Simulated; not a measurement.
# Cl24Ru8Br, a composed functional: a self-consistent calculation at fixed positions

Program: an electronic-structure code (development build), plane waves with its own PAW datasets. The cell is a crystal's, with a point defect. It was generated, and needn't be a real material.

## Input

Lengths are in Å, energies in eV and positions fractional. Keys for the starting density, mixing and convergence are left out.

```yaml
crystal:
  lattice:
    - [9.273892, 5.361149, -0.00381]
    - [-3.081706, 5.344537, -0.048861]
    - [6.219378, -0.071833, 11.384449]
  atoms:
    - { symbol: Cl, position: [0.081481, 0.919648, 0.151825] }
    - { symbol: Cl, position: [0.595388, 0.395382, 0.128978] }
    - { symbol: Cl, position: [0.330519, 0.681164, 0.62391] }
    - { symbol: Cl, position: [0.830423, 0.166739, 0.62243] }
    - { symbol: Cl, position: [0.488967, 0.888076, 0.357048] }
    - { symbol: Cl, position: [0.225841, 0.102645, 0.890102] }
    - { symbol: Cl, position: [0.970401, 0.341161, 0.376439] }
    - { symbol: Cl, position: [0.724582, 0.556091, 0.873435] }
    - { symbol: Cl, position: [0.425487, 0.871442, 0.130159] }
    - { symbol: Cl, position: [0.197327, 0.118124, 0.611469] }
    - { symbol: Cl, position: [0.937667, 0.337194, 0.121791] }
    - { symbol: Cl, position: [0.670381, 0.629682, 0.633942] }
    - { symbol: Cl, position: [0.156107, 0.830716, 0.369674] }
    - { symbol: Cl, position: [0.680863, 0.32519, 0.368863] }
    - { symbol: Cl, position: [0.402988, 0.576659, 0.890274] }
    - { symbol: Cl, position: [0.899335, 0.097498, 0.878178] }
    - { symbol: Cl, position: [0.285737, 0.448473, 0.124788] }
    - { symbol: Cl, position: [0.03044, 0.647204, 0.617548] }
    - { symbol: Cl, position: [0.794875, 0.907836, 0.12577] }
    - { symbol: Cl, position: [0.562889, 0.145583, 0.621314] }
    - { symbol: Cl, position: [0.318091, 0.388575, 0.372528] }
    - { symbol: Cl, position: [0.082104, 0.647107, 0.86433] }
    - { symbol: Cl, position: [0.823581, 0.935055, 0.380601] }
    - { symbol: Cl, position: [0.565765, 0.098305, 0.871353] }
    - { symbol: Ru, position: [0.000526, 0.991452, 0.995802] }
    - { symbol: Ru, position: [0.486952, 0.538488, 0.02766] }
    - { symbol: Ru, position: [0.255595, 0.764477, 0.502078] }
    - { symbol: Ru, position: [0.745936, 0.238487, 0.490678] }
    - { symbol: Ru, position: [0.368853, 0.625099, 0.246782] }
    - { symbol: Ru, position: [0.125945, 0.870662, 0.753514] }
    - { symbol: Ru, position: [0.86277, 0.124096, 0.247491] }
    - { symbol: Ru, position: [0.62148, 0.353312, 0.750591] }
    - { symbol: Br, position: [0.636528, 0.007018, 0.01721] }
kpoints:
  mp_grid: { grid: [2, 3, 2], shift: [0.5, 0.0, 0.0] }
magnetization:
  spin_polarized: false
scf:
  occupations: { method: fermi_dirac }
  lower_state_search: "off"
hamiltonian:
  pseudopotentials: { kind: paw }
  xc:
    exchange: { pbe: { weight: 1.0, kappa: 0.536, mu: 0.1433 } }
    correlation: lda
total_charge: 1
basis:
  ecutwfc: 420
```

## Result

- Free energy: -75641.7215 eV per cell, -2292.1734 eV per atom (its zero depends on the PAW datasets)
- Energy extrapolated to zero smearing: -75641.3103 eV per cell
- Valence electrons: 302
- k-points at the start of the run: 6
- Spin: not polarised

Electrons near each atom are the smooth valence density's integral over a sphere (radii in Å: Cl 1.28, Ru 1.40, Br 1.40). The spheres may overlap, only waves up to 11 Å⁻¹ are summed, and the values aren't ionic charges.

| Atom | Electrons |
|---|---|
| Cl 1 | 6.22 |
| Cl 2 | 6.26 |
| Cl 3 | 6.40 |
| Cl 4 | 6.32 |
| Cl 5 | 6.13 |
| Cl 6 | 6.15 |
| Cl 7 | 6.20 |
| Cl 8 | 6.21 |
| Cl 9 | 6.54 |
| Cl 10 | 6.28 |
| Cl 11 | 6.40 |
| Cl 12 | 6.18 |
| Cl 13 | 6.23 |
| Cl 14 | 6.62 |
| Cl 15 | 6.23 |
| Cl 16 | 6.20 |
| Cl 17 | 6.47 |
| Cl 18 | 6.13 |
| Cl 19 | 6.41 |
| Cl 20 | 6.49 |
| Cl 21 | 6.24 |
| Cl 22 | 6.43 |
| Cl 23 | 6.72 |
| Cl 24 | 6.20 |
| Ru 25 | 15.32 |
| Ru 26 | 15.62 |
| Ru 27 | 15.25 |
| Ru 28 | 15.95 |
| Ru 29 | 15.45 |
| Ru 30 | 15.26 |
| Ru 31 | 15.89 |
| Ru 32 | 15.36 |
| Br 33 | 6.12 |

Long-wave Fourier components of the smooth valence density, as its integral over the cell times exp(-iG·r), in electrons:

| h k l | d, Å | Re | Im |
|---|---|---|---|
| 0 0 1 | 11.361 | 6.75 | -6.35 |
| 1 0 0 | 9.692 | -4.85 | 4.96 |
| 1 0 1 | 9.687 | -3.80 | 3.49 |
| 1 0 -1 | 6.186 | -4.64 | -0.30 |
| 1 0 2 | 6.182 | -3.04 | 8.69 |
| 0 1 -1 | 5.977 | 2.83 | 4.40 |
| 0 1 0 | 5.929 | 13.3 | -0.20 |
| 0 0 2 | 5.680 | 2.78 | -3.87 |
| 2 0 1 | 5.356 | 119 | -0.40 |
| 1 1 0 | 5.348 | 120 | 8.83 |
| 1 -1 1 | 5.343 | 119 | 5.10 |
| 1 1 -1 | 4.865 | -0.46 | 6.67 |
| 1 -1 2 | 4.860 | 4.92 | 3.15 |
| 2 0 0 | 4.846 | -7.27 | -3.25 |

This state isn't known to be the ground state.
